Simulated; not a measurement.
# In2Cd2S8Li4, a composed functional: a self-consistent calculation at fixed positions

Program: an electronic-structure code (development build), plane waves with its own PAW datasets. The cell is a known structure type with other elements put in, then strained and with its atoms displaced. It was generated, and needn't be a real material.

## Input

Lengths are in Å, energies in eV and positions fractional. Keys for the starting density, mixing and convergence are left out.

```yaml
crystal:
  lattice:
    - [8.067768, -0.086967, -0.000824]
    - [-0.076177, 6.810657, -0.005302]
    - [-0.000672, -0.004937, 6.358633]
  atoms:
    - { symbol: In, position: [0.477118, 0.199211, 0.793598] }
    - { symbol: In, position: [0.998122, 0.820624, 0.292217] }
    - { symbol: Cd, position: [0.505643, 0.813997, 0.305605] }
    - { symbol: Cd, position: [0.004113, 0.147471, 0.796663] }
    - { symbol: S, position: [0.499603, 0.184145, 0.195087] }
    - { symbol: S, position: [0.022461, 0.817798, 0.694642] }
    - { symbol: S, position: [0.520623, 0.838685, 0.669884] }
    - { symbol: S, position: [0.993486, 0.170958, 0.205192] }
    - { symbol: S, position: [0.287276, 0.334413, 0.682702] }
    - { symbol: S, position: [0.236155, 0.652316, 0.180328] }
    - { symbol: S, position: [0.76999, 0.331016, 0.690987] }
    - { symbol: S, position: [0.799622, 0.678776, 0.176911] }
    - { symbol: Li, position: [0.261779, 0.355219, 0.303199] }
    - { symbol: Li, position: [0.248764, 0.677918, 0.805783] }
    - { symbol: Li, position: [0.756551, 0.313747, 0.318486] }
    - { symbol: Li, position: [0.735959, 0.679571, 0.768849] }
kpoints:
  mp_grid: { grid: [3, 3, 3], shift: [0.5, 0.0, 0.0] }
magnetization:
  spin_polarized: false
scf:
  occupations: { method: fermi_dirac }
  lower_state_search: "off"
hamiltonian:
  pseudopotentials: { kind: paw }
  xc: { exchange: { pbe: 0.81, rpbe: 0.19 }, correlation: vwn5 }
basis:
  ecutwfc: 420
```

## Result

- Free energy: -36129.0017 eV per cell, -2258.0626 eV per atom (its zero depends on the PAW datasets)
- Energy extrapolated to zero smearing: -36128.8363 eV per cell
- Valence electrons: 126
- k-points at the start of the run: 14
- Spin: not polarised

Electrons near each atom are the smooth valence density's integral over a sphere (radii in Å: In 1.40, Cd 1.40, S 1.32, Li 1.40). The spheres may overlap, only waves up to 11 Å⁻¹ are summed, and the values aren't ionic charges.

| Atom | Electrons |
|---|---|
| In 1 | 11.97 |
| In 2 | 12.04 |
| Cd 3 | 18.79 |
| Cd 4 | 18.86 |
| S 5 | 5.33 |
| S 6 | 5.44 |
| S 7 | 5.44 |
| S 8 | 5.35 |
| S 9 | 5.87 |
| S 10 | 5.46 |
| S 11 | 5.37 |
| S 12 | 5.71 |
| Li 13 | 3.05 |
| Li 14 | 2.99 |
| Li 15 | 2.96 |
| Li 16 | 2.96 |

Long-wave Fourier components of the smooth valence density, as its integral over the cell times exp(-iG·r), in electrons:

| h k l | d, Å | Re | Im |
|---|---|---|---|
| 1 0 0 | 8.066 | 1.38 | -1.36 |
| 0 1 0 | 6.809 | 20.7 | 1.63 |
| 0 0 1 | 6.359 | -2.16 | 0.24 |
| 1 -1 0 | 5.261 | 6.11 | 8.97 |
| 1 1 0 | 5.148 | 2.22 | -6.82 |
| 1 0 -1 | 4.994 | 4.52 | -11.9 |
| 1 0 1 | 4.993 | 8.83 | 9.20 |
| 0 1 -1 | 4.651 | -36.4 | -13.5 |
| 0 1 1 | 4.644 | 36.3 | -8.36 |
| 1 -1 1 | 4.055 | 6.15 | 6.96 |
| 1 -1 -1 | 4.051 | -0.16 | -12.1 |
| 2 0 0 | 4.033 | 41.7 | 3.68 |
| 1 1 -1 | 4.004 | 2.04 | -4.95 |
| 1 1 1 | 3.998 | 3.91 | 10.0 |

This state isn't known to be the ground state.
